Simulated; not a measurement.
# Mo2, r2SCAN: a self-consistent calculation at fixed positions

Program: an electronic-structure code (development build), plane waves with its own PAW datasets. The cell is a known structure type with other elements put in, at an estimated volume. It was generated, and needn't be a real material.

## Input

Lengths are in Å, energies in eV and positions fractional. Keys for the starting density, mixing and convergence are left out.

```yaml
crystal:
  lattice:
    - [1.4428502, 2.49908875, 0.0]
    - [-1.4428502, 2.49908875, 0.0]
    - [0.0, 0.0, 4.5249873]
  atoms:
    - { symbol: Mo, position: [0.33333, 0.33334, 0.75] }
    - { symbol: Mo, position: [0.66666, 0.66667, 0.25] }
kpoints:
  mp_grid: { grid: [7, 7, 4], shift: [0.0, 0.0, 0.0] }
magnetization:
  spin_polarized: false
scf:
  occupations: { method: fermi_dirac }
  lower_state_search: "off"
hamiltonian:
  pseudopotentials: { kind: paw }
  xc: r2scan
basis:
  ecutwfc: 500
```

## Result

- Free energy: -9934.1040 eV per cell, -4967.0520 eV per atom (its zero depends on the PAW datasets)
- Energy extrapolated to zero smearing: -9934.0612 eV per cell
- Valence electrons: 28
- k-points at the start of the run: 24
- Spin: not polarised

Electrons near each atom are the smooth valence density's integral over a sphere (radii in Å: Mo 1.40). The spheres may overlap, only waves up to 11 Å⁻¹ are summed, and the values aren't ionic charges.

| Atom | Electrons |
|---|---|
| Mo 1 | 12.77 |
| Mo 2 | 12.77 |

Long-wave Fourier components of the smooth valence density, as its integral over the cell times exp(-iG·r), in electrons:

| h k l | d, Å | Re | Im |
|---|---|---|---|
| 0 1 0 | 2.499 | -6.19 | 0.00 |
| 1 0 0 | 2.499 | -6.19 | 0.00 |
| 1 1 0 | 2.499 | -6.19 | 0.00 |
| 0 0 2 | 2.263 | -10.6 | 0.00 |
| 1 1 1 | 2.188 | -8.70 | 0.00 |
| 1 1 -1 | 2.188 | 8.70 | 0.00 |
| 0 1 1 | 2.188 | 8.70 | 0.00 |
| 0 1 -1 | 2.188 | -8.70 | 0.00 |
| 1 0 1 | 2.188 | 8.70 | 0.00 |
| 1 0 -1 | 2.188 | -8.70 | 0.00 |
| 1 1 2 | 1.677 | 3.03 | 0.00 |
| 1 1 -2 | 1.677 | 3.03 | 0.00 |
| 0 1 2 | 1.677 | 3.03 | 0.00 |
| 0 1 -2 | 1.677 | 3.03 | 0.00 |

This state isn't known to be the ground state.
